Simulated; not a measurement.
# Au5IrYb, a composed functional: a self-consistent calculation at fixed positions

Program: an electronic-structure code (development build), plane waves with its own PAW datasets. The cell is disordered. It was generated, and needn't be a real material.

## Input

Lengths are in Å, energies in eV and positions fractional. Keys for the starting density, mixing and convergence are left out.

```yaml
crystal:
  lattice:
    - [5.538406, 0.468125, -0.39862]
    - [-0.150197, 4.533631, -0.512416]
    - [0.355562, -0.007048, 5.107124]
  atoms:
    - { symbol: Au, position: [0.450902, 0.183611, 0.405582] }
    - { symbol: Ir, position: [0.345375, 0.727082, 0.631048] }
    - { symbol: Au, position: [0.03621, 0.9291, 0.306623] }
    - { symbol: Au, position: [0.006251, 0.550258, 0.900952] }
    - { symbol: Au, position: [0.842463, 0.454057, 0.39891] }
    - { symbol: Au, position: [0.471892, 0.626154, 0.14207] }
    - { symbol: Yb, position: [0.699091, 0.077845, 0.908674] }
kpoints:
  mp_grid: { grid: [3, 4, 4], shift: [0.5, 0.5, 0.5] }
magnetization:
  spin_polarized: false
scf:
  occupations: { method: cold, width: 0.2812 }
  lower_state_search: "off"
hamiltonian:
  pseudopotentials: { kind: paw }
  xc:
    exchange: { pbe: { weight: 1.0, kappa: 1.209, mu: 0.1148 } }
    correlation: pbesol
basis:
  ecutwfc: 420
```

## Result

- Free energy: -90428.0195 eV per cell, -12918.2885 eV per atom (its zero depends on the PAW datasets)
- Energy extrapolated to zero smearing: -90428.1240 eV per cell
- Valence electrons: 136
- k-points at the start of the run: 24
- Spin: not polarised

Electrons near each atom are the smooth valence density's integral over a sphere (radii in Å: Au 1.40, Ir 1.40, Yb 1.40). The spheres may overlap, only waves up to 11 Å⁻¹ are summed, and the values aren't ionic charges.

| Atom | Electrons |
|---|---|
| Au 1 | 18.18 |
| Ir 2 | 16.06 |
| Au 3 | 18.17 |
| Au 4 | 18.04 |
| Au 5 | 18.14 |
| Au 6 | 18.17 |
| Yb 7 | 22.20 |

Long-wave Fourier components of the smooth valence density, as its integral over the cell times exp(-iG·r), in electrons:

| h k l | d, Å | Re | Im |
|---|---|---|---|
| 1 0 0 | 5.563 | -5.20 | 9.55 |
| 0 0 1 | 5.085 | -0.84 | -14.8 |
| 0 1 0 | 4.527 | -4.19 | 7.70 |
| 1 0 1 | 3.761 | 0.30 | 15.4 |
| 1 0 -1 | 3.745 | 4.69 | 14.0 |
| 1 1 0 | 3.617 | 12.1 | 9.66 |
| 0 1 -1 | 3.594 | 2.45 | 5.13 |
| 1 -1 0 | 3.414 | -27.2 | -2.46 |
| 0 1 1 | 3.202 | -1.99 | 5.84 |
| 1 1 -1 | 3.080 | 11.1 | 27.2 |
| 1 -1 1 | 2.960 | -24.2 | 0.54 |
| 1 1 1 | 2.830 | -13.4 | 6.17 |
| 2 0 0 | 2.781 | 19.5 | 13.5 |
| 1 -1 -1 | 2.723 | 13.1 | 48.4 |

This state isn't known to be the ground state.
